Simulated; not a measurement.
# O3Pt2K2Na4, r2SCAN: a self-consistent calculation at fixed positions

Program: an electronic-structure code (development build), plane waves with its own PAW datasets. The cell is a crystal's, with a point defect. It was generated, and needn't be a real material.

## Input

Lengths are in Å, energies in eV and positions fractional. Keys for the starting density, mixing and convergence are left out.

```yaml
crystal:
  lattice:
    - [9.250243, 0.05794, 0.049978]
    - [0.032626, 5.418795, 0.003257]
    - [0.020572, 0.002381, 3.990017]
  atoms:
    - { symbol: O, position: [0.652552, 0.26541, 0.487349] }
    - { symbol: O, position: [0.345451, 0.732796, 0.488849] }
    - { symbol: O, position: [0.847442, 0.759531, 0.026641] }
    - { symbol: Pt, position: [0.490892, 0.49975, 0.484254] }
    - { symbol: Pt, position: [0.003287, 0.002751, 0.997153] }
    - { symbol: K, position: [0.492149, 0.013595, 0.972559] }
    - { symbol: K, position: [0.004977, 0.480118, 0.515787] }
    - { symbol: Na, position: [0.71622, 0.404804, 0.006031] }
    - { symbol: Na, position: [0.273963, 0.589107, 0.997744] }
    - { symbol: Na, position: [0.234289, 0.065916, 0.481558] }
    - { symbol: Na, position: [0.782075, 0.906903, 0.497608] }
kpoints:
  mp_grid: { grid: [2, 4, 5], shift: [0.5, 0.5, 0.5] }
magnetization:
  spin_polarized: false
scf:
  occupations: { method: gaussian, width: 0.1367 }
  lower_state_search: "off"
hamiltonian:
  pseudopotentials: { kind: paw }
  xc: r2scan
total_charge: -2
basis:
  ecutwfc: 500
```

## Result

- Free energy: -35804.7337 eV per cell, -3254.9758 eV per atom (its zero depends on the PAW datasets)
- Energy extrapolated to zero smearing: -35804.7337 eV per cell
- Valence electrons: 110
- k-points at the start of the run: 20
- Spin: not polarised

Electrons near each atom are the smooth valence density's integral over a sphere (radii in Å: O 0.95, Pt 1.40, K 1.40, Na 1.40). The spheres may overlap, only waves up to 11 Å⁻¹ are summed, and the values aren't ionic charges.

| Atom | Electrons |
|---|---|
| O 1 | 5.75 |
| O 2 | 5.84 |
| O 3 | 5.71 |
| Pt 4 | 17.68 |
| Pt 5 | 17.19 |
| K 6 | 7.94 |
| K 7 | 7.94 |
| Na 8 | 8.61 |
| Na 9 | 8.54 |
| Na 10 | 8.60 |
| Na 11 | 8.61 |

Long-wave Fourier components of the smooth valence density, as its integral over the cell times exp(-iG·r), in electrons:

| h k l | d, Å | Re | Im |
|---|---|---|---|
| 1 0 0 | 9.249 | -3.75 | 2.51 |
| 0 1 0 | 5.418 | -0.06 | 4.53 |
| 1 1 0 | 4.700 | 26.4 | 3.54 |
| 1 -1 0 | 4.651 | 15.6 | -3.34 |
| 2 0 0 | 4.625 | 7.71 | 6.79 |
| 0 0 1 | 3.990 | -5.07 | -2.21 |
| 1 0 1 | 3.678 | 18.3 | 5.31 |
| 1 0 -1 | 3.650 | 17.4 | 3.36 |
| 2 1 0 | 3.539 | -19.4 | -3.39 |
| 2 -1 0 | 3.497 | 18.4 | 4.79 |
| 0 1 1 | 3.215 | 11.8 | 4.42 |
| 0 1 -1 | 3.211 | 10.9 | 2.20 |
| 3 0 0 | 3.083 | 5.81 | -1.11 |
| 1 1 1 | 3.051 | 1.91 | 0.56 |

This state isn't known to be the ground state.
